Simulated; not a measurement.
# HgAs2K3Sc, r2SCAN: a self-consistent calculation at fixed positions

Program: an electronic-structure code (development build), plane waves with its own PAW datasets. The cell is a crystal's, with a point defect. It was generated, and needn't be a real material.

## Input

Lengths are in Å, energies in eV and positions fractional. Keys for the starting density, mixing and convergence are left out.

```yaml
crystal:
  lattice:
    - [2.845515, 4.876918, 0.09903]
    - [-2.744188, 4.818417, 0.016118]
    - [-2.645144, 1.693134, 8.663832]
  atoms:
    - { symbol: Hg, position: [0.988386, 0.030435, 0.984007] }
    - { symbol: As, position: [0.119503, 0.801954, 0.277757] }
    - { symbol: As, position: [0.927246, 0.155865, 0.739013] }
    - { symbol: K, position: [0.388107, 0.219148, 0.175236] }
    - { symbol: K, position: [0.627472, 0.758154, 0.858335] }
    - { symbol: Sc, position: [0.227879, 0.58243, 0.62842] }
    - { symbol: K, position: [0.788162, 0.416863, 0.386606] }
kpoints:
  mp_grid: { grid: [4, 4, 2], shift: [0.0, 0.5, 0.5] }
magnetization:
  spin_polarized: false
scf:
  occupations: { method: fermi_dirac, width: 0.0633 }
  lower_state_search: "off"
hamiltonian:
  pseudopotentials: { kind: paw }
  xc: r2scan
basis:
  ecutwfc: 500
```

## Result

- Free energy: -30325.4515 eV per cell, -4332.2074 eV per atom (its zero depends on the PAW datasets)
- Energy extrapolated to zero smearing: -30325.4180 eV per cell
- Valence electrons: 88
- k-points at the start of the run: 16
- Spin: not polarised

Electrons near each atom are the smooth valence density's integral over a sphere (radii in Å: Hg 1.40, As 1.40, K 1.40, Sc 1.40). The spheres may overlap, only waves up to 11 Å⁻¹ are summed, and the values aren't ionic charges.

| Atom | Electrons |
|---|---|
| Hg 1 | 18.95 |
| As 2 | 14.05 |
| As 3 | 14.44 |
| K 4 | 7.86 |
| K 5 | 7.86 |
| Sc 6 | 9.19 |
| K 7 | 7.87 |

Long-wave Fourier components of the smooth valence density, as its integral over the cell times exp(-iG·r), in electrons:

| h k l | d, Å | Re | Im |
|---|---|---|---|
| 0 0 1 | 8.681 | 10.9 | 2.95 |
| 1 0 0 | 4.833 | 30.0 | -3.15 |
| 1 1 0 | 4.744 | 33.0 | -1.18 |
| 0 1 1 | 4.707 | 31.2 | -1.19 |
| 1 1 1 | 4.577 | 13.9 | -0.49 |
| 0 1 0 | 4.523 | 15.5 | -0.76 |
| 1 0 -1 | 4.517 | 17.9 | -0.49 |
| 0 0 2 | 4.341 | -13.0 | 5.37 |
| 1 0 1 | 3.980 | -4.99 | 7.88 |
| 1 1 -1 | 3.844 | -5.16 | -6.31 |
| 0 1 2 | 3.837 | -5.56 | 1.83 |
| 1 1 2 | 3.591 | 14.9 | -0.31 |
| 0 1 -1 | 3.554 | 15.3 | -5.24 |
| 1 0 -2 | 3.497 | 15.9 | 1.49 |

This state isn't known to be the ground state.
